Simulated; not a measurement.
# Bi2Ag4Pr2Hg4Cu2Hf2, PBE: a self-consistent calculation at fixed positions

Program: an electronic-structure code (development build), plane waves with its own PAW datasets. The cell is a stack of two films. It was generated, and needn't be a real material.

## Input

Lengths are in Å, energies in eV and positions fractional. Keys for the starting density, mixing and convergence are left out.

```yaml
crystal:
  lattice:
    - [7.102677, -0.016782, 0.006962]
    - [-0.011866, 5.022913, 0.012924]
    - [0.010562, 0.027727, 10.74321]
  atoms:
    - { symbol: Bi, position: [0.963724, 0.305622, 0.118563] }
    - { symbol: Bi, position: [0.445487, 0.790022, 0.35828] }
    - { symbol: Ag, position: [0.20929, 0.81322, 0.12753] }
    - { symbol: Ag, position: [0.713919, 0.298014, 0.379202] }
    - { symbol: Ag, position: [0.728891, 0.818104, 0.108074] }
    - { symbol: Ag, position: [0.228371, 0.312699, 0.38295] }
    - { symbol: Pr, position: [0.455898, 0.296295, 0.13125] }
    - { symbol: Pr, position: [0.978547, 0.794116, 0.371504] }
    - { symbol: Hg, position: [0.303448, 0.753915, 0.623233] }
    - { symbol: Hg, position: [0.807583, 0.251098, 0.84326] }
    - { symbol: Hg, position: [0.053228, 0.246292, 0.613357] }
    - { symbol: Hg, position: [0.536392, 0.76061, 0.836345] }
    - { symbol: Cu, position: [0.791984, 0.749132, 0.629989] }
    - { symbol: Cu, position: [0.295428, 0.265128, 0.845863] }
    - { symbol: Hf, position: [0.556181, 0.249964, 0.628548] }
    - { symbol: Hf, position: [0.035056, 0.778002, 0.840582] }
kpoints:
  mp_grid: { grid: [3, 4, 2], shift: [0.0, 0.0, 0.0] }
magnetization:
  spin_polarized: false
scf:
  occupations: { method: fermi_dirac }
  lower_state_search: "off"
hamiltonian:
  pseudopotentials: { kind: paw }
  xc: pbe
basis:
  ecutwfc: 420
```

## Result

- Free energy: -168968.9998 eV per cell, -10560.5625 eV per atom (its zero depends on the PAW datasets)
- Energy extrapolated to zero smearing: -168968.4141 eV per cell
- Valence electrons: 302
- k-points at the start of the run: 14
- Spin: not polarised

Electrons near each atom are the smooth valence density's integral over a sphere (radii in Å: Bi 1.40, Ag 1.40, Pr 1.40, Hg 1.40, Cu 1.40, Hf 1.40). The spheres may overlap, only waves up to 11 Å⁻¹ are summed, and the values aren't ionic charges.

| Atom | Electrons |
|---|---|
| Bi 1 | 12.83 |
| Bi 2 | 12.88 |
| Ag 3 | 18.09 |
| Ag 4 | 18.06 |
| Ag 5 | 18.02 |
| Ag 6 | 18.13 |
| Pr 7 | 10.40 |
| Pr 8 | 10.41 |
| Hg 9 | 18.66 |
| Hg 10 | 18.64 |
| Hg 11 | 18.56 |
| Hg 12 | 18.53 |
| Cu 13 | 18.31 |
| Cu 14 | 18.21 |
| Hf 15 | 23.66 |
| Hf 16 | 23.63 |

Long-wave Fourier components of the smooth valence density, as its integral over the cell times exp(-iG·r), in electrons:

| h k l | d, Å | Re | Im |
|---|---|---|---|
| 0 0 1 | 10.743 | -12.2 | 38.7 |
| 1 0 0 | 7.103 | 1.73 | -1.70 |
| 1 0 1 | 5.930 | 6.95 | 1.95 |
| 1 0 -1 | 5.919 | 17.4 | 1.76 |
| 0 0 2 | 5.372 | -26.6 | -6.20 |
| 0 1 0 | 5.023 | 4.70 | -0.67 |
| 0 1 1 | 4.559 | 9.19 | 24.8 |
| 0 1 -1 | 4.541 | 11.7 | 19.9 |
| 1 0 2 | 4.288 | 11.8 | 5.81 |
| 1 0 -2 | 4.280 | -4.84 | -2.01 |
| 1 -1 0 | 4.110 | -0.59 | -5.07 |
| 1 1 0 | 4.092 | 5.31 | 7.96 |
| 1 -1 -1 | 3.843 | -3.61 | -4.97 |
| 1 -1 1 | 3.835 | 11.3 | 7.38 |

This state isn't known to be the ground state.
